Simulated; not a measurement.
# B2ClN2Ce3Ni2, a composed functional: a self-consistent calculation at fixed positions

Program: an electronic-structure code (development build), plane waves with its own PAW datasets. The cell is a crystal's, with a point defect. It was generated, and needn't be a real material.

## Input

Lengths are in Å, energies in eV and positions fractional. Keys for the starting density, mixing and convergence are left out.

```yaml
crystal:
  lattice:
    - [-0.082501, 3.738282, 0.085497]
    - [3.906714, -0.082501, 0.085535]
    - [1.669916, 1.585809, -10.083071]
  atoms:
    - { symbol: B, position: [0.186128, 0.18673, 0.610591] }
    - { symbol: B, position: [0.822326, 0.791153, 0.393991] }
    - { symbol: Cl, position: [0.116758, 0.115961, 0.771933] }
    - { symbol: "N", position: [0.910594, 0.877688, 0.219119] }
    - { symbol: Ce, position: [0.338538, 0.380028, 0.259488] }
    - { symbol: Ce, position: [0.598886, 0.615649, 0.754971] }
    - { symbol: "N", position: [0.487829, 0.511238, 0.997588] }
    - { symbol: Ce, position: [0.992158, 0.996373, 0.997851] }
    - { symbol: Ni, position: [0.244054, 0.756266, 0.49926] }
    - { symbol: Ni, position: [0.765113, 0.2624, 0.498616] }
kpoints:
  mp_grid: { grid: [5, 5, 2], shift: [0.0, 0.5, 0.0] }
magnetization:
  spin_polarized: false
scf:
  occupations: { method: fermi_dirac }
  lower_state_search: "off"
hamiltonian:
  pseudopotentials: { kind: paw }
  xc: { exchange: { rpbe: 0.32, pbe: 0.68 }, correlation: pbe }
basis:
  ecutwfc: 420
```

## Result

- Free energy: -33586.4947 eV per cell, -3358.6495 eV per atom (its zero depends on the PAW datasets)
- Energy extrapolated to zero smearing: -33586.2687 eV per cell
- Valence electrons: 95
- k-points at the start of the run: 26
- Spin: not polarised

Electrons near each atom are the smooth valence density's integral over a sphere (radii in Å: B 1.15, Cl 1.28, N 1.02, Ce 1.40, Ni 1.38). The spheres may overlap, only waves up to 11 Å⁻¹ are summed, and the values aren't ionic charges.

| Atom | Electrons |
|---|---|
| B 1 | 3.34 |
| B 2 | 2.80 |
| Cl 3 | 7.04 |
| N 4 | 4.81 |
| Ce 5 | 9.31 |
| Ce 6 | 9.56 |
| N 7 | 4.66 |
| Ce 8 | 9.61 |
| Ni 9 | 17.85 |
| Ni 10 | 17.83 |

Long-wave Fourier components of the smooth valence density, as its integral over the cell times exp(-iG·r), in electrons:

| h k l | d, Å | Re | Im |
|---|---|---|---|
| 0 0 1 | 10.152 | -22.1 | 1.79 |
| 0 0 2 | 5.076 | 20.4 | 2.08 |
| 0 1 0 | 3.865 | -0.30 | 0.24 |
| 0 1 1 | 3.797 | 2.34 | 1.38 |
| 1 0 0 | 3.703 | 3.94 | -2.61 |
| 1 0 1 | 3.640 | -1.58 | -1.40 |
| 0 1 -1 | 3.451 | 3.16 | 0.46 |
| 0 0 3 | 3.384 | -21.2 | -0.77 |
| 1 0 -1 | 3.337 | 1.18 | 2.28 |
| 0 1 2 | 3.312 | 3.08 | -0.47 |
| 1 0 2 | 3.204 | 3.97 | 1.07 |
| 0 1 -2 | 2.882 | 2.88 | 1.42 |
| 1 0 -2 | 2.816 | 4.22 | 2.24 |
| 1 -1 0 | 2.759 | -2.66 | 0.33 |

This state isn't known to be the ground state.
